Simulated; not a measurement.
# F8TaRb3, r2SCAN: a self-consistent calculation at fixed positions

Program: an electronic-structure code (development build), plane waves with its own PAW datasets. The cell is disordered. It was generated, and needn't be a real material.

## Input

Lengths are in Å, energies in eV and positions fractional. Keys for the starting density, mixing and convergence are left out.

```yaml
crystal:
  lattice:
    - [5.703531, 1.068899, 0.117805]
    - [0.434424, 6.396841, 0.730396]
    - [0.53163, -0.050444, 6.338902]
  atoms:
    - { symbol: F, position: [0.755707, 0.296914, 0.516106] }
    - { symbol: F, position: [0.733353, 0.57421, 0.580984] }
    - { symbol: F, position: [0.7942, 0.493732, 0.316595] }
    - { symbol: F, position: [0.897765, 0.969607, 0.701032] }
    - { symbol: Ta, position: [0.591383, 0.537438, 0.961631] }
    - { symbol: Rb, position: [0.500332, 0.99335, 0.488073] }
    - { symbol: F, position: [0.576915, 0.265277, 0.745626] }
    - { symbol: F, position: [0.716956, 0.273616, 0.251938] }
    - { symbol: F, position: [0.332833, 0.864263, 0.88733] }
    - { symbol: F, position: [0.558064, 0.886452, 0.078595] }
    - { symbol: Rb, position: [0.193401, 0.576337, 0.440729] }
    - { symbol: Rb, position: [0.158451, 0.257871, 0.991483] }
kpoints:
  mp_grid: { grid: [3, 3, 3], shift: [0.5, 0.0, 0.0] }
magnetization:
  spin_polarized: false
scf:
  occupations: { method: gaussian, width: 0.0349 }
  lower_state_search: "off"
hamiltonian:
  pseudopotentials: { kind: paw }
  xc: r2scan
basis:
  ecutwfc: 500
```

## Result

- Free energy: -26244.9988 eV per cell, -2187.0832 eV per atom (its zero depends on the PAW datasets)
- Energy extrapolated to zero smearing: -26244.9971 eV per cell
- Valence electrons: 96
- k-points at the start of the run: 14
- Spin: not polarised

Electrons near each atom are the smooth valence density's integral over a sphere (radii in Å: F 0.96, Ta 1.40, Rb 1.40). The spheres may overlap, only waves up to 11 Å⁻¹ are summed, and the values aren't ionic charges.

| Atom | Electrons |
|---|---|
| F 1 | 6.61 |
| F 2 | 6.68 |
| F 3 | 6.72 |
| F 4 | 6.61 |
| Ta 5 | 10.44 |
| Rb 6 | 7.50 |
| F 7 | 6.64 |
| F 8 | 6.72 |
| F 9 | 6.67 |
| F 10 | 6.67 |
| Rb 11 | 7.45 |
| Rb 12 | 7.48 |

Long-wave Fourier components of the smooth valence density, as its integral over the cell times exp(-iG·r), in electrons:

| h k l | d, Å | Re | Im |
|---|---|---|---|
| 0 0 1 | 6.304 | -2.82 | 5.34 |
| 0 1 0 | 6.222 | -9.42 | -6.99 |
| 1 0 0 | 5.602 | -19.1 | 23.1 |
| 1 1 0 | 4.779 | 7.81 | -15.6 |
| 0 1 1 | 4.638 | 2.39 | 13.0 |
| 1 0 1 | 4.355 | -5.99 | -15.0 |
| 0 1 -1 | 4.245 | 7.66 | -5.02 |
| 1 1 1 | 4.078 | -7.76 | -4.41 |
| 1 0 -1 | 4.038 | -12.3 | -10.6 |
| 1 -1 0 | 3.737 | -12.9 | -8.80 |
| 1 1 -1 | 3.586 | 2.44 | -17.9 |
| 1 -1 -1 | 3.218 | 9.61 | -3.60 |
| 1 -1 1 | 3.211 | 16.1 | 19.9 |
| 0 0 2 | 3.152 | 10.9 | 2.77 |

This state isn't known to be the ground state.
